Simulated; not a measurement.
# Bi4O12Al4, PBE: a self-consistent calculation at fixed positions

Program: an electronic-structure code (development build), plane waves with its own PAW datasets. The cell is strained, with displaced atoms. It was generated, and needn't be a real material.

## Input

Lengths are in Å, energies in eV and positions fractional. Keys for the starting density, mixing and convergence are left out.

```yaml
crystal:
  lattice:
    - [5.224686, 2.999103, -4.324704]
    - [-2.593045, 4.497163, 0.0222]
    - [2.576649, 1.510878, 4.2896]
  atoms:
    - { symbol: Bi, position: [0.977852, 0.032662, 0.990925] }
    - { symbol: Bi, position: [0.506987, 0.490879, 0.519296] }
    - { symbol: Bi, position: [0.002678, 0.485945, 0.485999] }
    - { symbol: Bi, position: [0.523838, 0.020746, 0.018665] }
    - { symbol: O, position: [0.275588, 0.73704, 0.196291] }
    - { symbol: O, position: [0.827853, 0.268404, 0.684465] }
    - { symbol: O, position: [0.030656, 0.517173, 0.906764] }
    - { symbol: O, position: [0.558637, 0.019623, 0.385469] }
    - { symbol: O, position: [0.297946, 0.245284, 0.176845] }
    - { symbol: O, position: [0.833511, 0.732103, 0.652675] }
    - { symbol: O, position: [0.017141, 0.035202, 0.394457] }
    - { symbol: O, position: [0.547087, 0.470084, 0.900489] }
    - { symbol: O, position: [0.285036, 0.273775, 0.621562] }
    - { symbol: O, position: [0.768625, 0.75611, 0.173755] }
    - { symbol: O, position: [0.326068, 0.733819, 0.72515] }
    - { symbol: O, position: [0.830356, 0.23906, 0.17052] }
    - { symbol: Al, position: [0.235867, 0.493251, 0.960981] }
    - { symbol: Al, position: [0.807158, 0.018311, 0.436208] }
    - { symbol: Al, position: [0.272791, 0.990466, 0.449092] }
    - { symbol: Al, position: [0.768698, 0.499749, 0.956032] }
kpoints:
  mp_grid: { grid: [3, 4, 4], shift: [0.5, 0.0, 0.0] }
magnetization:
  spin_polarized: false
scf:
  occupations: { method: cold, width: 0.0379 }
  lower_state_search: "off"
hamiltonian:
  pseudopotentials: { kind: paw }
  xc: pbe
total_charge: -1
basis:
  ecutwfc: 420
```

## Result

- Free energy: -58529.0448 eV per cell, -2926.4522 eV per atom (its zero depends on the PAW datasets)
- Energy extrapolated to zero smearing: -58529.0449 eV per cell
- Valence electrons: 145
- k-points at the start of the run: 26
- Spin: not polarised

Electrons near each atom are the smooth valence density's integral over a sphere (radii in Å: Bi 1.40, O 0.95, Al 1.40). The spheres may overlap, only waves up to 11 Å⁻¹ are summed, and the values aren't ionic charges.

| Atom | Electrons |
|---|---|
| Bi 1 | 13.50 |
| Bi 2 | 13.14 |
| Bi 3 | 13.27 |
| Bi 4 | 13.14 |
| O 5 | 5.83 |
| O 6 | 5.97 |
| O 7 | 6.01 |
| O 8 | 5.91 |
| O 9 | 5.88 |
| O 10 | 5.90 |
| O 11 | 6.05 |
| O 12 | 5.94 |
| O 13 | 5.90 |
| O 14 | 5.88 |
| O 15 | 5.83 |
| O 16 | 6.14 |
| Al 17 | 5.24 |
| Al 18 | 5.60 |
| Al 19 | 3.92 |
| Al 20 | 4.94 |

Long-wave Fourier components of the smooth valence density, as its integral over the cell times exp(-iG·r), in electrons:

| h k l | d, Å | Re | Im |
|---|---|---|---|
| 1 0 0 | 7.415 | 3.98 | 4.86 |
| 0 0 1 | 5.226 | 0.02 | -2.46 |
| 0 1 0 | 5.191 | -2.69 | -7.84 |
| 1 0 -1 | 4.301 | -0.94 | 2.62 |
| 1 -1 0 | 4.260 | -0.28 | 6.91 |
| 1 1 0 | 4.245 | 0.30 | 1.98 |
| 1 0 1 | 4.243 | -0.97 | 2.89 |
| 2 0 0 | 3.708 | 21.9 | 14.8 |
| 0 1 1 | 3.697 | 17.9 | -15.3 |
| 0 1 -1 | 3.669 | 21.0 | 16.5 |
| 1 -1 -1 | 3.326 | -6.35 | 0.59 |
| 1 1 -1 | 3.298 | 0.99 | -3.18 |
| 1 1 1 | 3.292 | 3.96 | 6.07 |
| 1 -1 1 | 3.279 | -1.60 | 2.85 |

This state isn't known to be the ground state.
